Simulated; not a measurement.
# CsFTbSn2Pd2, r2SCAN: a self-consistent calculation at fixed positions

Program: an electronic-structure code (development build), plane waves with its own PAW datasets. The cell is a stack of two films. It was generated, and needn't be a real material.

## Input

Lengths are in Å, energies in eV and positions fractional. Keys for the starting density, mixing and convergence are left out.

```yaml
crystal:
  lattice:
    - [4.401475, -0.012449, 0.01589]
    - [0.012449, -4.347713, -0.018795]
    - [0.03468, 0.041021, 9.427078]
  atoms:
    - { symbol: Cs, position: [0.180544, 0.061979, 0.187301] }
    - { symbol: F, position: [0.644763, 0.586825, 0.160769] }
    - { symbol: Tb, position: [0.735105, 0.436869, 0.728977], spin: 6.0 }
    - { symbol: Sn, position: [0.268662, 0.943715, 0.855018] }
    - { symbol: Sn, position: [0.264546, 0.91107, 0.583099] }
    - { symbol: Pd, position: [0.761641, 0.915157, 0.441209], spin: 1.0 }
    - { symbol: Pd, position: [0.262005, 0.433889, 0.443132], spin: 1.0 }
kpoints:
  mp_grid: { grid: [4, 4, 2], shift: [0.5, 0.0, 0.0] }
magnetization:
  spin_polarized: true
scf:
  occupations: { method: methfessel_paxton, width: 0.0352 }
hamiltonian:
  pseudopotentials: { kind: paw }
  xc: r2scan
basis:
  ecutwfc: 500
```

## Result

- Free energy: -42503.0450 eV per cell, -6071.8636 eV per atom (its zero depends on the PAW datasets)
- Energy extrapolated to zero smearing: -42503.0450 eV per cell
- Valence electrons: 99
- k-points at the start of the run: 16
- Spin: collinear
- Total spin moment of the cell: about 6.0 μB

Electrons near each atom are the smooth valence density's integral over a sphere (radii in Å: Cs 1.40, F 0.96, Tb 1.40, Sn 1.40, Pd 1.40). The spheres may overlap, only waves up to 11 Å⁻¹ are summed, and the values aren't ionic charges. The spin moments are the program's own, from other spheres that don't overlap.

| Atom | Electrons | Spin moment, μB |
|---|---|---|
| Cs 1 | 6.72 | 0.00 |
| F 2 | 6.65 | 0.00 |
| Tb 3 | 16.58 | 5.96 |
| Sn 4 | 12.40 | -0.02 |
| Sn 5 | 12.66 | 0.00 |
| Pd 6 | 17.27 | 0.01 |
| Pd 7 | 17.33 | 0.03 |

Long-wave Fourier components of the smooth valence density, as its integral over the cell times exp(-iG·r), in electrons:

| h k l | d, Å | Re | Im |
|---|---|---|---|
| 0 0 1 | 9.427 | -31.0 | 9.11 |
| 0 0 2 | 4.713 | 4.11 | 7.24 |
| 1 0 0 | 4.401 | -5.39 | -6.26 |
| 0 1 0 | 4.348 | 4.05 | 6.63 |
| 1 0 1 | 3.999 | -1.20 | 0.54 |
| 1 0 -1 | 3.977 | -0.91 | 2.98 |
| 0 1 -1 | 3.961 | -1.87 | -1.98 |
| 0 1 1 | 3.935 | 1.23 | -1.97 |
| 1 0 2 | 3.229 | 7.27 | -11.6 |
| 0 1 -2 | 3.210 | 10.9 | 0.01 |
| 1 0 -2 | 3.205 | -4.34 | -15.9 |
| 0 1 2 | 3.182 | 12.3 | 13.0 |
| 0 0 3 | 3.142 | -23.4 | -20.1 |
| 1 1 0 | 3.102 | 2.73 | -12.7 |

This state isn't known to be the ground state. An open f shell has many self-consistent states, and a run often ends in a higher one.
